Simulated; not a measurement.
# F, PBE: a self-consistent calculation at fixed positions

Program: an electronic-structure code (development build), plane waves with its own PAW datasets. The system is an isolated atom, molecule or cluster in a periodic box.

## Input

Lengths are in Å, energies in eV and positions fractional. Keys for the starting density, mixing and convergence are left out.

```yaml
crystal:
  lattice:
    - [10.126866, 0.0, 0.0]
    - [0.0, 8.987942, 0.0]
    - [0.0, 0.0, 10.590455]
  atoms:
    - { symbol: F, position: [0.07562, 0.517196, 0.113028] }
kpoints:
  mp_grid: { grid: [1, 1, 1], shift: [0.0, 0.0, 0.0] }
magnetization:
  spin_polarized: false
scf:
  occupations: { method: fermi_dirac }
  lower_state_search: "off"
hamiltonian:
  pseudopotentials: { kind: paw }
  xc: pbe
basis:
  ecutwfc: 420
```

## Result

- Free energy: -804.0299 eV per cell, -804.0299 eV per atom (its zero depends on the PAW datasets)
- Energy extrapolated to zero smearing: -803.8947 eV per cell
- Valence electrons: 7
- k-points at the start of the run: 1
- Spin: not polarised

Electrons near each atom are the smooth valence density's integral over a sphere (radii in Å: F 0.96). The spheres may overlap, only waves up to 11 Å⁻¹ are summed, and the values aren't ionic charges.

| Atom | Electrons |
|---|---|
| F 1 | 6.24 |

Long-wave Fourier components of the smooth valence density, as its integral over the cell times exp(-iG·r), in electrons:

| h k l | d, Å | Re | Im |
|---|---|---|---|
| 0 0 1 | 10.591 | 5.18 | -4.45 |
| 1 0 0 | 10.127 | 6.06 | -3.12 |
| 0 1 0 | 8.988 | -6.72 | 0.73 |
| 1 0 1 | 7.319 | 2.50 | -6.16 |
| 1 0 -1 | 7.319 | 6.46 | 1.55 |
| 0 1 1 | 6.853 | -4.51 | 4.82 |
| 0 1 -1 | 6.853 | -5.44 | -3.74 |
| 1 1 0 | 6.722 | -5.50 | 3.63 |
| 1 -1 0 | 6.722 | -6.15 | 2.36 |
| 1 1 1 | 5.675 | -1.76 | 6.18 |
| 1 1 -1 | 5.675 | -6.38 | -0.81 |
| 1 -1 1 | 5.675 | -3.05 | 5.66 |
| 1 -1 -1 | 5.675 | -6.05 | -2.16 |
| 0 0 2 | 5.295 | 0.95 | -6.28 |

This state isn't known to be the ground state.
